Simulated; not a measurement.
# Ir4Ga4, r2SCAN: a self-consistent calculation at fixed positions

Program: an electronic-structure code (development build), plane waves with its own PAW datasets. The cell is disordered. It was generated, and needn't be a real material.

## Input

Lengths are in Å, energies in eV and positions fractional. Keys for the starting density, mixing and convergence are left out.

```yaml
crystal:
  lattice:
    - [4.504822, 0.957435, 0.20421]
    - [0.294212, 4.503505, 0.11974]
    - [-1.309956, -0.949791, 5.493939]
  atoms:
    - { symbol: Ir, position: [0.464922, 0.853696, 0.110306] }
    - { symbol: Ir, position: [0.713103, 0.421742, 0.688955] }
    - { symbol: Ir, position: [0.949019, 0.928678, 0.38617] }
    - { symbol: Ir, position: [0.170808, 0.623721, 0.739295] }
    - { symbol: Ga, position: [0.925339, 0.066644, 0.988731] }
    - { symbol: Ga, position: [0.340454, 0.436188, 0.313943] }
    - { symbol: Ga, position: [0.420111, 0.040609, 0.597276] }
    - { symbol: Ga, position: [0.836385, 0.441953, 0.304184] }
kpoints:
  mp_grid: { grid: [4, 4, 3], shift: [0.5, 0.0, 0.5] }
magnetization:
  spin_polarized: false
scf:
  occupations: { method: fermi_dirac }
  lower_state_search: "off"
hamiltonian:
  pseudopotentials: { kind: paw }
  xc: r2scan
basis:
  ecutwfc: 500
```

## Result

- Free energy: -62952.6814 eV per cell, -7869.0852 eV per atom (its zero depends on the PAW datasets)
- Energy extrapolated to zero smearing: -62952.6038 eV per cell
- Valence electrons: 120
- k-points at the start of the run: 24
- Spin: not polarised

Electrons near each atom are the smooth valence density's integral over a sphere (radii in Å: Ir 1.40, Ga 1.40). The spheres may overlap, only waves up to 11 Å⁻¹ are summed, and the values aren't ionic charges.

| Atom | Electrons |
|---|---|
| Ir 1 | 16.33 |
| Ir 2 | 16.48 |
| Ir 3 | 16.63 |
| Ir 4 | 16.47 |
| Ga 5 | 12.80 |
| Ga 6 | 12.77 |
| Ga 7 | 12.53 |
| Ga 8 | 13.35 |

Long-wave Fourier components of the smooth valence density, as its integral over the cell times exp(-iG·r), in electrons:

| h k l | d, Å | Re | Im |
|---|---|---|---|
| 0 0 1 | 5.563 | -12.4 | -4.93 |
| 1 0 0 | 4.362 | 2.86 | 2.36 |
| 0 1 0 | 4.322 | -0.83 | 3.94 |
| 1 0 -1 | 3.784 | -3.60 | 1.66 |
| 0 1 -1 | 3.596 | 8.73 | 11.4 |
| 1 1 0 | 3.539 | 14.5 | -1.92 |
| 1 1 -1 | 3.359 | 7.88 | -12.3 |
| 0 1 1 | 3.255 | 10.1 | 0.46 |
| 1 0 1 | 3.164 | 3.55 | -0.45 |
| 0 0 2 | 2.782 | -14.0 | -2.77 |
| 1 -1 0 | 2.749 | -9.46 | -1.25 |
| 1 1 1 | 2.714 | 2.54 | -5.28 |
| 1 0 -2 | 2.567 | 5.07 | -21.0 |
| 1 -1 -1 | 2.514 | -10.0 | 32.6 |

This state isn't known to be the ground state.
